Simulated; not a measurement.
# Tl2Al2F8, PBE: a self-consistent calculation at fixed positions

Program: an electronic-structure code (development build), plane waves with its own PAW datasets. The cell is a slab in vacuum. It was generated, and needn't be a real material.

## Input

Lengths are in Å, energies in eV and positions fractional. Keys for the starting density, mixing and convergence are left out.

```yaml
crystal:
  lattice:
    - [5.152543, 0.0, 0.0]
    - [-0.046026, 5.161579, 0.0]
    - [0.0, 0.0, 21.81670674]
  atoms:
    - { symbol: Tl, position: [0.955399, 0.545799, 0.44617513] }
    - { symbol: Tl, position: [0.353387, 0.064252, 0.46388617] }
    - { symbol: Al, position: [0.422873, 0.555028, 0.60495659] }
    - { symbol: Al, position: [0.899259, 0.051603, 0.6082433] }
    - { symbol: F, position: [0.611277, 0.811339, 0.6142475] }
    - { symbol: F, position: [0.694256, 0.289345, 0.6150027] }
    - { symbol: F, position: [0.219629, 0.222717, 0.59754629] }
    - { symbol: F, position: [0.157795, 0.768913, 0.61164646] }
    - { symbol: F, position: [0.422197, 0.552761, 0.53581923] }
    - { symbol: F, position: [0.479177, 0.587253, 0.38499731] }
    - { symbol: F, position: [0.992166, 0.067123, 0.40696056] }
    - { symbol: F, position: [0.918708, 0.007552, 0.53536385] }
kpoints:
  mp_grid: { grid: [4, 4, 1], shift: [0.0, 0.5, 0.0] }
magnetization:
  spin_polarized: false
scf:
  occupations: { method: fermi_dirac }
hamiltonian:
  pseudopotentials: { kind: paw }
  xc: pbe
basis:
  ecutwfc: 420
efield:
  axis: 3
  dipole_correction: true
```

## Result

- Free energy: -30435.6416 eV per cell, -2536.3035 eV per atom (its zero depends on the PAW datasets)
- Energy extrapolated to zero smearing: -30435.5679 eV per cell
- Valence electrons: 88
- k-points at the start of the run: 8
- Spin: not polarised

Electrons near each atom are the smooth valence density's integral over a sphere (radii in Å: Tl 1.40, Al 1.40, F 0.96). The spheres may overlap, only waves up to 11 Å⁻¹ are summed, and the values aren't ionic charges.

| Atom | Electrons |
|---|---|
| Tl 1 | 11.08 |
| Tl 2 | 11.16 |
| Al 3 | 5.60 |
| Al 4 | 4.82 |
| F 5 | 6.83 |
| F 6 | 6.82 |
| F 7 | 6.74 |
| F 8 | 6.78 |
| F 9 | 6.86 |
| F 10 | 6.52 |
| F 11 | 6.63 |
| F 12 | 6.82 |

Long-wave Fourier components of the smooth valence density, as its integral over the cell times exp(-iG·r), in electrons:

| h k l | d, Å | Re | Im |
|---|---|---|---|
| 0 0 1 | 21.817 | -75.2 | 8.58 |
| 0 0 2 | 10.908 | 43.0 | -11.5 |
| 0 0 3 | 7.272 | -6.05 | 6.72 |
| 0 0 4 | 5.454 | -20.6 | 2.99 |
| 0 1 0 | 5.162 | 3.18 | 1.28 |
| 1 0 0 | 5.152 | 0.97 | -7.06 |
| 0 1 1 | 5.023 | -3.11 | 2.80 |
| 0 1 -1 | 5.023 | -3.37 | -3.77 |
| 1 0 1 | 5.014 | -2.78 | 4.04 |
| 1 0 -1 | 5.014 | -0.90 | 9.81 |
| 0 1 2 | 4.666 | 3.20 | -5.99 |
| 0 1 -2 | 4.666 | 3.37 | 3.37 |
| 1 0 2 | 4.659 | 4.80 | -1.04 |
| 1 0 -2 | 4.659 | 2.44 | -11.7 |

This state isn't known to be the ground state.
